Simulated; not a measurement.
# AlCu2Mn, r2SCAN: a self-consistent calculation at fixed positions

Program: an electronic-structure code (development build), plane waves with its own PAW datasets. The cell is a known structure type with other elements put in, then strained and with its atoms displaced. It was generated, and needn't be a real material.

## Input

Lengths are in Å, energies in eV and positions fractional. Keys for the starting density, mixing and convergence are left out.

```yaml
crystal:
  lattice:
    - [0.002089, 2.849468, 2.850744]
    - [2.84923, -0.001065, 2.853899]
    - [2.844702, 2.848095, 0.003462]
  atoms:
    - { symbol: Al, position: [0.02712, 0.917954, 0.059147] }
    - { symbol: Cu, position: [0.301508, 0.264218, 0.278908] }
    - { symbol: Cu, position: [0.740462, 0.781125, 0.784921] }
    - { symbol: Mn, position: [0.522463, 0.415892, 0.567693] }
kpoints:
  mp_grid: { grid: [6, 6, 6], shift: [0.5, 0.0, 0.5] }
magnetization:
  spin_polarized: false
scf:
  occupations: { method: fermi_dirac }
  lower_state_search: "off"
hamiltonian:
  pseudopotentials: { kind: paw }
  xc: r2scan
basis:
  ecutwfc: 500
```

## Result

- Free energy: -17704.5973 eV per cell, -4426.1493 eV per atom (its zero depends on the PAW datasets)
- Energy extrapolated to zero smearing: -17704.5109 eV per cell
- Valence electrons: 56
- k-points at the start of the run: 108
- Spin: not polarised

Electrons near each atom are the smooth valence density's integral over a sphere (radii in Å: Al 1.40, Cu 1.40, Mn 1.40). The spheres may overlap, only waves up to 11 Å⁻¹ are summed, and the values aren't ionic charges.

| Atom | Electrons |
|---|---|
| Al 1 | 2.69 |
| Cu 2 | 19.20 |
| Cu 3 | 19.25 |
| Mn 4 | 15.07 |

Long-wave Fourier components of the smooth valence density, as its integral over the cell times exp(-iG·r), in electrons:

| h k l | d, Å | Re | Im |
|---|---|---|---|
| 0 1 0 | 3.293 | -7.29 | -5.44 |
| 1 1 1 | 3.291 | -7.05 | -1.27 |
| 1 0 0 | 3.288 | -15.9 | 2.17 |
| 0 0 1 | 3.286 | -8.77 | 4.16 |
| 1 1 0 | 2.851 | -17.4 | 11.7 |
| 1 0 1 | 2.849 | -17.6 | 3.47 |
| 0 1 1 | 2.846 | -16.3 | 10.7 |
| 1 2 1 | 2.016 | 25.0 | -9.71 |
| 2 1 1 | 2.015 | 25.1 | -13.7 |
| 0 1 -1 | 2.015 | 27.0 | 7.31 |
| 1 -1 0 | 2.014 | 27.9 | -4.31 |
| 1 1 2 | 2.013 | 24.3 | -17.5 |
| 1 0 -1 | 2.012 | 29.3 | 3.60 |
| 1 2 0 | 1.720 | -2.40 | -5.83 |

This state isn't known to be the ground state.
